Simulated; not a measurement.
# Sc4O12Tb2Sb2, PBE: a self-consistent calculation at fixed positions

Program: an electronic-structure code (development build), plane waves with its own PAW datasets. The cell is a slab in vacuum. It was generated, and needn't be a real material.

## Input

Lengths are in Å, energies in eV and positions fractional. Keys for the starting density, mixing and convergence are left out.

```yaml
crystal:
  lattice:
    - [5.720875, 0.0, 0.0]
    - [-3.514931, 12.217939, 0.0]
    - [0.0, 0.0, 16.618947]
  atoms:
    - { symbol: Sc, position: [0.549892, 0.208532, 0.017284] }
    - { symbol: Sc, position: [0.880712, 0.821898, 0.127649] }
    - { symbol: Sc, position: [0.696522, 0.50394, 0.069819] }
    - { symbol: Sc, position: [0.060792, 0.127119, 0.180721] }
    - { symbol: O, position: [0.204337, 0.013381, 0.069023] }
    - { symbol: O, position: [0.513321, 0.632452, 0.175175] }
    - { symbol: O, position: [0.522577, 0.687077, 0.013674] }
    - { symbol: O, position: [0.885512, 0.313127, 0.130007] }
    - { symbol: O, position: [0.055843, 0.700324, 0.022785] }
    - { symbol: O, position: [0.375125, 0.314109, 0.126017] }
    - { symbol: O, position: [0.738825, 0.008016, 0.075625] }
    - { symbol: O, position: [0.069701, 0.6317, 0.177071] }
    - { symbol: O, position: [0.045292, 0.194592, 0.006979] }
    - { symbol: O, position: [0.362904, 0.805049, 0.133388] }
    - { symbol: O, position: [0.213311, 0.514008, 0.070142] }
    - { symbol: O, position: [0.554389, 0.132437, 0.184648] }
    - { symbol: Tb, position: [0.13685, 0.35207, 0.040799] }
    - { symbol: Tb, position: [0.476189, 0.970891, 0.160058] }
    - { symbol: Sb, position: [0.293944, 0.665956, 0.098988] }
    - { symbol: Sb, position: [0.635377, 0.271798, 0.209556] }
kpoints:
  mp_grid: { grid: [4, 2, 1], shift: [0.0, 0.0, 0.0] }
magnetization:
  spin_polarized: false
scf:
  occupations: { method: fermi_dirac }
  lower_state_search: "off"
hamiltonian:
  pseudopotentials: { kind: paw }
  xc: pbe
basis:
  ecutwfc: 420
```

## Result

- Free energy: -48189.4598 eV per cell, -2409.4730 eV per atom (its zero depends on the PAW datasets)
- Energy extrapolated to zero smearing: -48188.5865 eV per cell
- Valence electrons: 184
- k-points at the start of the run: 6
- Spin: not polarised

Electrons near each atom are the smooth valence density's integral over a sphere (radii in Å: Sc 1.40, O 0.95, Tb 1.40, Sb 1.40). The spheres may overlap, only waves up to 11 Å⁻¹ are summed, and the values aren't ionic charges.

| Atom | Electrons |
|---|---|
| Sc 1 | 9.09 |
| Sc 2 | 8.98 |
| Sc 3 | 9.02 |
| Sc 4 | 9.15 |
| O 5 | 5.40 |
| O 6 | 5.56 |
| O 7 | 5.55 |
| O 8 | 5.75 |
| O 9 | 5.50 |
| O 10 | 5.61 |
| O 11 | 5.50 |
| O 12 | 5.65 |
| O 13 | 5.51 |
| O 14 | 5.82 |
| O 15 | 5.73 |
| O 16 | 5.90 |
| Tb 17 | 17.56 |
| Tb 18 | 17.42 |
| Sb 19 | 15.06 |
| Sb 20 | 13.88 |

Long-wave Fourier components of the smooth valence density, as its integral over the cell times exp(-iG·r), in electrons:

| h k l | d, Å | Re | Im |
|---|---|---|---|
| 0 0 1 | 16.619 | 130 | -105 |
| 0 1 0 | 12.218 | -1.00 | -16.2 |
| 0 1 1 | 9.844 | -15.3 | -16.7 |
| 0 1 -1 | 9.844 | -0.84 | 0.24 |
| 0 0 2 | 8.309 | 25.7 | -119 |
| 0 1 2 | 6.871 | -18.6 | -3.70 |
| 0 1 -2 | 6.871 | -22.5 | 3.24 |
| 0 2 0 | 6.109 | -22.4 | -12.0 |
| 0 2 1 | 5.734 | -21.7 | 2.77 |
| 0 2 -1 | 5.734 | -7.70 | -14.9 |
| 1 -1 0 | 5.630 | -23.1 | 12.6 |
| 0 0 3 | 5.540 | -30.1 | -58.5 |
| 1 0 0 | 5.498 | -14.8 | -15.9 |
| 1 -1 1 | 5.332 | -9.31 | 36.8 |

This state isn't known to be the ground state.
